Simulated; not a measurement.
# Ce2Zn4Mg2Nd2Bi2, PBE: a self-consistent calculation at fixed positions

Program: an electronic-structure code (development build), plane waves with its own PAW datasets. The cell is a stack of two films. It was generated, and needn't be a real material.

## Input

Lengths are in Å, energies in eV and positions fractional. Keys for the starting density, mixing and convergence are left out.

```yaml
crystal:
  lattice:
    - [4.838735, 0.008693, 0.035906]
    - [2.411839, -4.105248, 0.034701]
    - [0.124339, -0.066968, 17.445326]
  atoms:
    - { symbol: Ce, position: [0.028778, 0.597385, 0.111682] }
    - { symbol: Ce, position: [0.39299, 0.926126, 0.367936] }
    - { symbol: Zn, position: [0.34617, 0.866884, 0.145324] }
    - { symbol: Zn, position: [0.678028, 0.248115, 0.441279] }
    - { symbol: Zn, position: [0.702402, 0.217425, 0.033814] }
    - { symbol: Zn, position: [0.996106, 0.640609, 0.297293] }
    - { symbol: Mg, position: [0.722135, 0.206918, 0.258541] }
    - { symbol: Mg, position: [0.997182, 0.564957, 0.50267] }
    - { symbol: Nd, position: [0.449932, 0.653803, 0.597203] }
    - { symbol: Nd, position: [0.713249, 0.984458, 0.819794] }
    - { symbol: Bi, position: [0.096097, 0.354739, 0.715608] }
    - { symbol: Bi, position: [0.362691, 0.671305, 0.926096] }
kpoints:
  mp_grid: { grid: [4, 5, 1], shift: [0.0, 0.0, 0.0] }
magnetization:
  spin_polarized: false
scf:
  occupations: { method: fermi_dirac }
  lower_state_search: "off"
hamiltonian:
  pseudopotentials: { kind: paw }
  xc: pbe
basis:
  ecutwfc: 420
```

## Result

- Free energy: -69727.7010 eV per cell, -5810.6417 eV per atom (its zero depends on the PAW datasets)
- Energy extrapolated to zero smearing: -69726.7642 eV per cell
- Valence electrons: 150
- k-points at the start of the run: 11
- Spin: not polarised

Electrons near each atom are the smooth valence density's integral over a sphere (radii in Å: Ce 1.40, Zn 1.40, Mg 1.40, Nd 1.40, Bi 1.40). The spheres may overlap, only waves up to 11 Å⁻¹ are summed, and the values aren't ionic charges.

| Atom | Electrons |
|---|---|
| Ce 1 | 9.40 |
| Ce 2 | 9.35 |
| Zn 3 | 11.28 |
| Zn 4 | 11.21 |
| Zn 5 | 11.14 |
| Zn 6 | 11.30 |
| Mg 7 | 8.95 |
| Mg 8 | 8.95 |
| Nd 9 | 11.49 |
| Nd 10 | 11.47 |
| Bi 11 | 12.97 |
| Bi 12 | 12.91 |

Long-wave Fourier components of the smooth valence density, as its integral over the cell times exp(-iG·r), in electrons:

| h k l | d, Å | Re | Im |
|---|---|---|---|
| 0 0 1 | 17.444 | -0.44 | -12.2 |
| 0 0 2 | 8.722 | -0.62 | 2.28 |
| 0 0 3 | 5.814 | -0.69 | -7.36 |
| 0 0 4 | 4.361 | -0.27 | -4.39 |
| 1 0 0 | 4.176 | -3.73 | 4.88 |
| 1 1 0 | 4.163 | 9.66 | 9.88 |
| 0 1 0 | 4.109 | -9.76 | 7.17 |
| 1 0 1 | 4.069 | 0.01 | -5.62 |
| 1 1 1 | 4.064 | 16.6 | -2.65 |
| 1 0 -1 | 4.054 | -12.2 | 0.27 |
| 1 1 -1 | 4.034 | 9.22 | 10.3 |
| 0 1 1 | 4.007 | 14.8 | -1.79 |
| 0 1 -1 | 3.993 | 8.05 | 10.6 |
| 1 1 2 | 3.781 | 7.51 | 1.87 |

This state isn't known to be the ground state.
